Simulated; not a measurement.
# Cl6Y2, PBE: a self-consistent calculation at fixed positions

Program: an electronic-structure code (development build), plane waves with its own PAW datasets. The cell is a known structure type with other elements put in, at an estimated volume. It was generated, and needn't be a real material.

## Input

Lengths are in Å, energies in eV and positions fractional. Keys for the starting density, mixing and convergence are left out.

```yaml
crystal:
  lattice:
    - [6.516751, 0.0, 0.0]
    - [-3.258376, 5.643679, 0.0]
    - [-3.258376, 1.881226, 6.058531]
  atoms:
    - { symbol: Cl, position: [0.07123, 0.58246, 0.24936] }
    - { symbol: Cl, position: [0.41754, 0.23941, 0.24936] }
    - { symbol: Cl, position: [0.76059, 0.92877, 0.24936] }
    - { symbol: Cl, position: [0.92877, 0.41754, 0.75064] }
    - { symbol: Cl, position: [0.58246, 0.76059, 0.75064] }
    - { symbol: Cl, position: [0.23941, 0.07123, 0.75064] }
    - { symbol: "Y", position: [0.16627, 0.83373, 0.49881] }
    - { symbol: "Y", position: [0.83373, 0.16627, 0.50119] }
kpoints:
  mp_grid: { grid: [4, 4, 3], shift: [0.0, 0.0, 0.5] }
magnetization:
  spin_polarized: false
scf:
  occupations: { method: fermi_dirac }
  lower_state_search: "off"
hamiltonian:
  pseudopotentials: { kind: paw }
  xc: pbe
basis:
  ecutwfc: 420
```

## Result

- Free energy: -14192.4336 eV per cell, -1774.0542 eV per atom (its zero depends on the PAW datasets)
- Energy extrapolated to zero smearing: -14192.4336 eV per cell
- Valence electrons: 64
- k-points at the start of the run: 26
- Spin: not polarised

Electrons near each atom are the smooth valence density's integral over a sphere (radii in Å: Cl 1.28, Y 1.40). The spheres may overlap, only waves up to 11 Å⁻¹ are summed, and the values aren't ionic charges.

| Atom | Electrons |
|---|---|
| Cl 1 | 6.26 |
| Cl 2 | 6.26 |
| Cl 3 | 6.26 |
| Cl 4 | 6.26 |
| Cl 5 | 6.26 |
| Cl 6 | 6.26 |
| Y 7 | 8.87 |
| Y 8 | 8.87 |

Long-wave Fourier components of the smooth valence density, as the integral over the cell of the density times exp(-iG·r), in electrons:

| h k l | d, Å | Re | Im |
|---|---|---|---|
| 0 0 1 | 6.059 | -17.1 | 0.00 |
| 0 1 0 | 5.390 | 9.30 | 0.00 |
| 1 0 0 | 5.390 | 9.30 | 0.00 |
| 1 -1 -1 | 5.390 | 9.30 | 0.00 |
| 0 1 1 | 4.794 | -8.32 | 0.00 |
| 1 0 -1 | 4.794 | -8.32 | 0.00 |
| 1 -1 0 | 4.794 | -8.32 | 0.00 |
| 0 1 -1 | 3.539 | -5.61 | 0.00 |
| 1 0 1 | 3.539 | -5.61 | 0.00 |
| 1 -1 -2 | 3.539 | -5.61 | 0.00 |
| 2 -1 -1 | 3.258 | -0.33 | 0.00 |
| 1 1 0 | 3.258 | -0.33 | 0.00 |
| 1 -2 -1 | 3.258 | -0.33 | 0.00 |
| 0 1 2 | 3.056 | 4.45 | 0.00 |

This state isn't known to be the ground state.
